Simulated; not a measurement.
# YNb5Sn6, PBE: a self-consistent calculation at fixed positions

Program: an electronic-structure code (development build), plane waves with its own PAW datasets. The cell is a crystal's, with a point defect. It was generated, and needn't be a real material.

## Input

Lengths are in Å, energies in eV and positions fractional. Keys for the starting density, mixing and convergence are left out.

```yaml
crystal:
  lattice:
    - [2.879577, 4.980636, -0.019388]
    - [-2.841736, 4.958788, -0.043028]
    - [0.039059, -0.059542, 9.514512]
  atoms:
    - { symbol: "Y", position: [0.004966, 0.004472, 0.503566] }
    - { symbol: Nb, position: [0.483415, 0.498907, 0.264967] }
    - { symbol: Nb, position: [0.507095, 0.980517, 0.238301] }
    - { symbol: Nb, position: [0.982402, 0.52696, 0.750993] }
    - { symbol: Nb, position: [0.494117, 0.996383, 0.747327] }
    - { symbol: Nb, position: [0.490734, 0.49961, 0.74021] }
    - { symbol: Sn, position: [0.008875, 0.998648, 0.150348] }
    - { symbol: Sn, position: [0.992006, 0.001064, 0.817731] }
    - { symbol: Sn, position: [0.671681, 0.655888, 0.01111] }
    - { symbol: Sn, position: [0.320648, 0.337858, 0.999645] }
    - { symbol: Sn, position: [0.654686, 0.663605, 0.506425] }
    - { symbol: Sn, position: [0.356112, 0.315299, 0.498402] }
kpoints:
  mp_grid: { grid: [4, 4, 2], shift: [0.0, 0.5, 0.0] }
magnetization:
  spin_polarized: false
scf:
  occupations: { method: fermi_dirac }
  lower_state_search: "off"
hamiltonian:
  pseudopotentials: { kind: paw }
  xc: pbe
basis:
  ecutwfc: 420
```

## Result

- Free energy: -62756.5670 eV per cell, -5229.7139 eV per atom (its zero depends on the PAW datasets)
- Energy extrapolated to zero smearing: -62756.4193 eV per cell
- Valence electrons: 160
- k-points at the start of the run: 16
- Spin: not polarised

Electrons near each atom are the smooth valence density's integral over a sphere (radii in Å: Y 1.40, Nb 1.40, Sn 1.40). The spheres may overlap, only waves up to 11 Å⁻¹ are summed, and the values aren't ionic charges.

| Atom | Electrons |
|---|---|
| Y 1 | 8.85 |
| Nb 2 | 11.30 |
| Nb 3 | 11.31 |
| Nb 4 | 11.46 |
| Nb 5 | 11.48 |
| Nb 6 | 11.47 |
| Sn 7 | 12.25 |
| Sn 8 | 12.46 |
| Sn 9 | 12.37 |
| Sn 10 | 12.35 |
| Sn 11 | 12.53 |
| Sn 12 | 12.52 |

Long-wave Fourier components of the smooth valence density, as its integral over the cell times exp(-iG·r), in electrons:

| h k l | d, Å | Re | Im |
|---|---|---|---|
| 0 0 1 | 9.514 | 1.93 | 13.2 |
| 1 0 0 | 4.975 | -23.1 | -0.55 |
| 1 1 0 | 4.969 | -1.00 | -0.41 |
| 0 1 0 | 4.942 | -1.94 | 1.95 |
| 0 0 2 | 4.757 | -8.03 | -5.73 |
| 1 1 -1 | 4.428 | 1.09 | 7.95 |
| 1 0 1 | 4.410 | 5.68 | 10.2 |
| 0 1 -1 | 4.410 | 3.79 | 8.46 |
| 1 0 -1 | 4.407 | 8.57 | -11.0 |
| 1 1 1 | 4.382 | -1.47 | -7.83 |
| 0 1 1 | 4.362 | 2.96 | -6.93 |
| 1 1 -2 | 3.458 | -9.19 | -2.29 |
| 0 1 -2 | 3.450 | -15.4 | -0.23 |
| 1 0 2 | 3.440 | 2.49 | -0.07 |

This state isn't known to be the ground state.
